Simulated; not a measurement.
# Re2, a composed functional: a self-consistent calculation at fixed positions

Program: an electronic-structure code (development build), plane waves with its own PAW datasets. The cell is a known structure type with other elements put in, at an estimated volume. It was generated, and needn't be a real material.

## Input

Lengths are in Å, energies in eV and positions fractional. Keys for the starting density, mixing and convergence are left out.

```yaml
crystal:
  lattice:
    - [0.0, 0.0, 2.58406992]
    - [2.36837049, -2.36837049, 1.29203496]
    - [2.36837049, 2.36837049, -1.29203496]
  atoms:
    - { symbol: Re, position: [0.0, 0.0, 0.0] }
    - { symbol: Re, position: [0.75, 0.5, 0.5] }
kpoints:
  mp_grid: { grid: [8, 5, 5], shift: [0.5, 0.5, 0.5] }
magnetization:
  spin_polarized: false
scf:
  occupations: { method: fermi_dirac }
  lower_state_search: "off"
hamiltonian:
  pseudopotentials: { kind: paw }
  xc: { exchange: { rpbe: 0.5, slater: 0.5 }, correlation: lda }
basis:
  ecutwfc: 420
```

## Result

- Free energy: -21573.0082 eV per cell, -10786.5041 eV per atom (its zero depends on the PAW datasets)
- Energy extrapolated to zero smearing: -21572.9768 eV per cell
- Valence electrons: 30
- k-points at the start of the run: 60
- Spin: not polarised

Electrons near each atom are the smooth valence density's integral over a sphere (radii in Å: Re 1.40). The spheres may overlap, only waves up to 11 Å⁻¹ are summed, and the values aren't ionic charges.

| Atom | Electrons |
|---|---|
| Re 1 | 14.37 |
| Re 2 | 14.37 |

Long-wave Fourier components of the smooth valence density, as its integral over the cell times exp(-iG·r), in electrons:

| h k l | d, Å | Re | Im |
|---|---|---|---|
| 0 1 1 | 2.368 | 12.2 | 0.00 |
| 0 1 -1 | 2.368 | 12.2 | 0.00 |
| 1 0 0 | 2.268 | 5.73 | 5.73 |
| 1 0 -1 | 2.268 | 5.73 | -5.73 |
| 1 1 0 | 2.268 | 5.73 | -5.73 |
| 1 1 -1 | 2.268 | 5.73 | 5.73 |
| 0 0 2 | 1.675 | 6.10 | 0.00 |
| 0 2 0 | 1.675 | 6.10 | 0.00 |
| 1 0 1 | 1.638 | 2.87 | -2.87 |
| 1 -1 0 | 1.638 | 2.87 | -2.87 |
| 1 -1 -1 | 1.638 | 2.87 | 2.87 |
| 1 0 -2 | 1.638 | 2.87 | 2.87 |
| 1 1 1 | 1.638 | 2.87 | 2.87 |
| 1 2 0 | 1.638 | 2.87 | 2.87 |

This state isn't known to be the ground state.
